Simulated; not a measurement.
# OH2, PBE: a self-consistent calculation at fixed positions

Program: an electronic-structure code (development build), plane waves with its own PAW datasets. The system is an isolated atom, molecule or cluster in a periodic box.

## Input

Lengths are in Å, energies in eV and positions fractional. Keys for the starting density, mixing and convergence are left out.

```yaml
crystal:
  lattice:
    - [9.549965, 0.0, 0.0]
    - [0.0, 9.121384, 0.0]
    - [0.0, 0.0, 9.707533]
  atoms:
    - { symbol: O, position: [0.475844292, 0.472007795, 0.485182939] }
    - { symbol: H, position: [0.549174855, 0.527992205, 0.443507541] }
    - { symbol: H, position: [0.450825145, 0.524579472, 0.556492459] }
kpoints:
  mp_grid: { grid: [1, 1, 1], shift: [0.0, 0.0, 0.0] }
magnetization:
  spin_polarized: false
scf:
  occupations: { method: gaussian, width: 0.0117 }
  lower_state_search: "off"
hamiltonian:
  pseudopotentials: { kind: paw }
  xc: pbe
basis:
  ecutwfc: 420
```

## Result

- Free energy: -598.9511 eV per cell, -199.6504 eV per atom (its zero depends on the PAW datasets)
- Energy extrapolated to zero smearing: -598.9511 eV per cell
- Valence electrons: 8
- k-points at the start of the run: 1
- Spin: not polarised

Electrons near each atom are the smooth valence density's integral over a sphere (radii in Å: O 0.95, H 0.66). The spheres may overlap, only waves up to 11 Å⁻¹ are summed, and the values aren't ionic charges.

| Atom | Electrons |
|---|---|
| O 1 | 6.06 |
| H 2 | 1.08 |
| H 3 | 1.33 |

Long-wave Fourier components of the smooth valence density, as its integral over the cell times exp(-iG·r), in electrons:

| h k l | d, Å | Re | Im |
|---|---|---|---|
| 0 0 1 | 9.707 | -7.60 | -0.60 |
| 1 0 0 | 9.550 | -7.56 | -0.96 |
| 0 1 0 | 9.121 | -7.54 | -0.90 |
| 1 0 1 | 6.808 | 7.19 | 1.49 |
| 1 0 -1 | 6.808 | 7.19 | 0.36 |
| 0 1 1 | 6.647 | 7.09 | 1.44 |
| 0 1 -1 | 6.647 | 7.25 | 0.31 |
| 1 1 0 | 6.596 | 6.98 | 1.78 |
| 1 -1 0 | 6.596 | 7.28 | 0.05 |
| 1 1 1 | 5.456 | -6.57 | -2.21 |
| 1 1 -1 | 5.456 | -6.72 | -1.21 |
| 1 -1 1 | 5.456 | -7.01 | -0.60 |
| 1 -1 -1 | 5.456 | -6.85 | 0.53 |
| 0 0 2 | 4.854 | 6.55 | 1.06 |

This state isn't known to be the ground state.
